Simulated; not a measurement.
# In2Se4Tl2S, PBE: a self-consistent calculation at fixed positions

Program: an electronic-structure code (development build), plane waves with its own PAW datasets. The cell is a crystal's, with a point defect. It was generated, and needn't be a real material.

## Input

Lengths are in Å, energies in eV and positions fractional. Keys for the starting density, mixing and convergence are left out.

```yaml
crystal:
  lattice:
    - [-4.185616, 4.105217, 3.532702]
    - [4.182471, -4.15797, 3.591248]
    - [4.24804, 4.220394, -3.594959]
  atoms:
    - { symbol: In, position: [0.74992, 0.255379, 0.506976] }
    - { symbol: In, position: [0.251339, 0.759142, 0.49846] }
    - { symbol: Se, position: [0.671296, 0.166414, 0.847847] }
    - { symbol: Se, position: [0.180051, 0.325934, 0.501372] }
    - { symbol: Se, position: [0.329332, 0.8369, 0.159896] }
    - { symbol: Se, position: [0.826527, 0.674677, 0.492339] }
    - { symbol: Tl, position: [0.244273, 0.241134, 0.996301] }
    - { symbol: Tl, position: [0.749952, 0.75295, 0.004695] }
    - { symbol: S, position: [0.175047, 0.008195, 0.213175] }
kpoints:
  mp_grid: { grid: [4, 4, 3], shift: [0.5, 0.5, 0.5] }
magnetization:
  spin_polarized: false
scf:
  occupations: { method: fermi_dirac, width: 0.0418 }
  lower_state_search: "off"
hamiltonian:
  pseudopotentials: { kind: paw }
  xc: pbe
basis:
  ecutwfc: 420
```

## Result

- Free energy: -56862.0547 eV per cell, -6318.0061 eV per atom (its zero depends on the PAW datasets)
- Energy extrapolated to zero smearing: -56862.0546 eV per cell
- Valence electrons: 122
- k-points at the start of the run: 24
- Spin: not polarised

Electrons near each atom are the smooth valence density's integral over a sphere (radii in Å: In 1.40, Se 1.40, Tl 1.40, S 1.32). The spheres may overlap, only waves up to 11 Å⁻¹ are summed, and the values aren't ionic charges.

| Atom | Electrons |
|---|---|
| In 1 | 11.37 |
| In 2 | 11.39 |
| Se 3 | 14.89 |
| Se 4 | 14.91 |
| Se 5 | 15.44 |
| Se 6 | 14.89 |
| Tl 7 | 11.27 |
| Tl 8 | 11.37 |
| S 9 | 6.08 |

Long-wave Fourier components of the smooth valence density, as its integral over the cell times exp(-iG·r), in electrons:

| h k l | d, Å | Re | Im |
|---|---|---|---|
| 0 0 1 | 5.968 | -12.0 | -5.20 |
| 1 -1 0 | 5.880 | -9.40 | -5.55 |
| 0 1 -1 | 5.452 | 0.76 | 3.98 |
| 1 0 -1 | 5.443 | 4.73 | 2.05 |
| 0 1 0 | 5.439 | 7.01 | -0.46 |
| 1 0 0 | 5.373 | 1.45 | -4.26 |
| 1 -1 -1 | 4.215 | 12.8 | 2.49 |
| 1 -1 1 | 4.162 | 3.13 | -2.03 |
| 1 1 -1 | 3.562 | 18.2 | -0.21 |
| 1 0 -2 | 3.351 | 33.0 | 3.49 |
| 0 1 -2 | 3.340 | -34.3 | 1.11 |
| 0 1 1 | 3.331 | 36.0 | -3.66 |
| 1 -2 0 | 3.318 | -33.3 | -2.51 |
| 1 -2 1 | 3.308 | 30.9 | -2.16 |

This state isn't known to be the ground state.
